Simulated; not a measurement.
# AsC2O2H5, a composed functional: a self-consistent calculation at fixed positions

Program: an electronic-structure code (development build), plane waves with its own PAW datasets. The cell is a known structure type with other elements put in, then strained and with its atoms displaced. It was generated, and needn't be a real material.

## Input

Lengths are in Å, energies in eV and positions fractional. Keys for the starting density, mixing and convergence are left out.

```yaml
crystal:
  lattice:
    - [0.725129, 3.241462, 2.64474]
    - [2.568951, -3.503627, 2.7121]
    - [3.024678, 3.369486, -2.545197]
  atoms:
    - { symbol: As, position: [0.465731, 0.029529, 0.934039] }
    - { symbol: C, position: [0.897973, 0.759334, 0.420337] }
    - { symbol: C, position: [0.618604, 0.715768, 0.687841] }
    - { symbol: O, position: [0.913378, 0.545229, 0.158507] }
    - { symbol: O, position: [0.071658, 0.013151, 0.485653] }
    - { symbol: H, position: [0.426222, 0.557489, 0.606918] }
    - { symbol: H, position: [0.76483, 0.611632, 0.797514] }
    - { symbol: H, position: [0.324968, 0.993744, 0.120735] }
    - { symbol: H, position: [0.293117, 0.111225, 0.843628] }
    - { symbol: H, position: [0.662322, 0.202885, 0.986691] }
kpoints:
  mp_grid: { grid: [3, 2, 3], shift: [0, 0, 0] }
magnetization:
  spin_polarized: false
scf:
  occupations: { method: fermi_dirac }
hamiltonian:
  pseudopotentials: { kind: paw }
  xc:
    exchange: pbe
    correlation: pbe
    exx: { coeff: 0.147, omega: 0.274 }
basis:
  ecutwfc: 420
```

## Result

The hybrid ran on the mesh above. Its free energy and density were then corrected to a 5×4×4 mesh, by adding the change that a PBE run showed between the two meshes.

- Free energy: -6560.3327 eV per cell, -656.0333 eV per atom (its zero depends on the PAW datasets)
- Valence electrons: 40
- k-points at the start of the run: 10
- Spin: not polarised

Electrons near each atom are the smooth valence density's integral over a sphere (radii in Å: As 1.40, C 1.06, O 0.95, H 0.66). The spheres may overlap, only waves up to 11 Å⁻¹ are summed, and the values aren't ionic charges.

| Atom | Electrons |
|---|---|
| As 1 | 16.42 |
| C 2 | 4.73 |
| C 3 | 4.63 |
| O 4 | 5.81 |
| O 5 | 5.77 |
| H 6 | 0.81 |
| H 7 | 0.71 |
| H 8 | 1.42 |
| H 9 | 1.11 |
| H 10 | 1.13 |

Long-wave Fourier components of the smooth valence density, as its integral over the cell times exp(-iG·r), in electrons:

| h k l | d, Å | Re | Im |
|---|---|---|---|
| 0 1 0 | 4.668 | 12.2 | 4.35 |
| 0 0 1 | 4.558 | 6.51 | 2.94 |
| 0 1 -1 | 4.208 | 3.84 | -12.2 |
| 1 0 0 | 4.064 | -3.98 | 1.20 |
| 1 0 1 | 3.548 | -11.7 | -11.9 |
| 1 -1 1 | 3.347 | -21.9 | -3.83 |
| 1 1 0 | 3.087 | -13.3 | -5.25 |
| 1 -1 0 | 3.044 | -4.79 | -10.6 |
| 0 1 1 | 2.757 | 3.97 | 1.59 |
| 1 0 -1 | 2.692 | -12.4 | 9.03 |
| 1 1 -1 | 2.628 | -15.0 | 1.97 |
| 0 2 -1 | 2.527 | 5.81 | -3.14 |
| 1 1 1 | 2.489 | -11.5 | -1.02 |
| 0 1 -2 | 2.474 | 8.94 | -13.9 |

This state isn't known to be the ground state.
